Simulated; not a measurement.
# Bi2O2I2, r2SCAN: a self-consistent calculation at fixed positions

Program: an electronic-structure code (development build), plane waves with its own PAW datasets. The cell is disordered. It was generated, and needn't be a real material.

## Input

Lengths are in Å, energies in eV and positions fractional. Keys for the starting density, mixing and convergence are left out.

```yaml
crystal:
  lattice:
    - [4.61202, 0.221328, 0.4002]
    - [0.026716, 6.256052, -0.913737]
    - [0.833706, 0.073042, 5.71092]
  atoms:
    - { symbol: Bi, position: [0.89446, 0.710917, 0.757024] }
    - { symbol: Bi, position: [0.854739, 0.196036, 0.634581] }
    - { symbol: O, position: [0.919827, 0.594375, 0.270981] }
    - { symbol: O, position: [0.328928, 0.639427, 0.974367] }
    - { symbol: I, position: [0.459999, 0.888182, 0.34265] }
    - { symbol: I, position: [0.42941, 0.375894, 0.276788] }
kpoints:
  mp_grid: { grid: [4, 3, 3], shift: [0.0, 0.0, 0.5] }
magnetization:
  spin_polarized: false
scf:
  occupations: { method: fermi_dirac }
  lower_state_search: "off"
hamiltonian:
  pseudopotentials: { kind: paw }
  xc: r2scan
basis:
  ecutwfc: 500
```

## Result

- Free energy: -41006.8475 eV per cell, -6834.4746 eV per atom (its zero depends on the PAW datasets)
- Energy extrapolated to zero smearing: -41006.7847 eV per cell
- Valence electrons: 76
- k-points at the start of the run: 19
- Spin: not polarised

Electrons near each atom are the smooth valence density's integral over a sphere (radii in Å: Bi 1.40, O 0.95, I 1.40). The spheres may overlap, only waves up to 11 Å⁻¹ are summed, and the values aren't ionic charges.

| Atom | Electrons |
|---|---|
| Bi 1 | 12.51 |
| Bi 2 | 12.64 |
| O 3 | 5.35 |
| O 4 | 5.38 |
| I 5 | 14.96 |
| I 6 | 14.91 |

Long-wave Fourier components of the smooth valence density, as its integral over the cell times exp(-iG·r), in electrons:

| h k l | d, Å | Re | Im |
|---|---|---|---|
| 0 1 0 | 6.253 | -6.48 | 7.01 |
| 0 0 1 | 5.560 | -12.9 | -9.63 |
| 1 0 0 | 4.499 | -7.24 | 4.19 |
| 0 1 -1 | 4.485 | -6.63 | 3.09 |
| 1 0 1 | 3.990 | -15.0 | 21.2 |
| 0 1 1 | 3.889 | -10.9 | 11.6 |
| 1 1 0 | 3.782 | -1.31 | 5.82 |
| 1 -1 0 | 3.534 | -4.89 | 0.76 |
| 1 -1 1 | 3.425 | 3.48 | -2.47 |
| 1 1 1 | 3.306 | 1.98 | 12.5 |
| 1 0 -1 | 3.151 | 15.1 | -29.9 |
| 0 2 0 | 3.127 | -10.6 | 3.20 |
| 1 1 -1 | 2.975 | 2.55 | -0.52 |
| 0 2 -1 | 2.908 | -19.8 | 6.40 |

This state isn't known to be the ground state.
